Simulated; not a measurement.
# TmH2, PBE: a self-consistent calculation at fixed positions

Program: an electronic-structure code (development build), plane waves with its own PAW datasets. The cell is a known structure type with other elements put in, then strained and with its atoms displaced. It was generated, and needn't be a real material.

## Input

Lengths are in Å, energies in eV and positions fractional. Keys for the starting density, mixing and convergence are left out.

```yaml
crystal:
  lattice:
    - [-0.014353, 2.569124, 2.562925]
    - [2.538861, 0.000936, 2.547636]
    - [2.538562, 2.553535, 0.001236]
  atoms:
    - { symbol: Tm, position: [0.997872, 0.010712, 0.964984] }
    - { symbol: H, position: [0.233991, 0.26095, 0.227152] }
    - { symbol: H, position: [0.706883, 0.772086, 0.753513] }
kpoints:
  mp_grid: { grid: [6, 6, 6], shift: [0.0, 0.0, 0.0] }
magnetization:
  spin_polarized: true
scf:
  occupations: { method: tetrahedron }
hamiltonian:
  pseudopotentials: { kind: paw }
  xc: pbe
basis:
  ecutwfc: 420
```

## Result

- Free energy: -12945.1007 eV per cell, -4315.0336 eV per atom (its zero depends on the PAW datasets)
- Valence electrons: 25
- k-points at the start of the run: 112
- Spin: collinear
- Total spin moment of the cell: about 1.3 μB

Electrons near each atom are the smooth valence density's integral over a sphere (radii in Å: Tm 1.40, H 0.66). The spheres may overlap, only waves up to 11 Å⁻¹ are summed, and the values aren't ionic charges. The spin moments are the program's own, from other spheres that don't overlap.

| Atom | Electrons | Spin moment, μB |
|---|---|---|
| Tm 1 | 20.89 | 1.38 |
| H 2 | 0.70 | 0.00 |
| H 3 | 0.71 | 0.00 |

Long-wave Fourier components of the smooth valence density, as its integral over the cell times exp(-iG·r), in electrons:

| h k l | d, Å | Re | Im |
|---|---|---|---|
| 1 0 0 | 2.966 | 15.5 | 0.19 |
| 1 1 1 | 2.944 | 15.3 | 2.57 |
| 0 1 0 | 2.943 | 15.6 | -1.05 |
| 0 0 1 | 2.942 | 15.3 | 3.40 |
| 1 0 1 | 2.561 | 12.6 | 2.96 |
| 1 1 0 | 2.555 | 12.9 | -0.89 |
| 0 1 1 | 2.546 | 12.7 | 2.23 |
| 2 1 1 | 1.814 | 11.1 | 2.14 |
| 1 -1 0 | 1.811 | 11.2 | 1.08 |
| 1 0 -1 | 1.808 | 11.0 | -2.04 |
| 0 1 -1 | 1.803 | 10.8 | -3.09 |
| 1 1 2 | 1.800 | 10.4 | 4.08 |
| 1 2 1 | 1.798 | 11.2 | 1.06 |
| 2 0 1 | 1.549 | 8.32 | 2.11 |

This state isn't known to be the ground state. An open f shell has many self-consistent states, and a run often ends in a higher one.
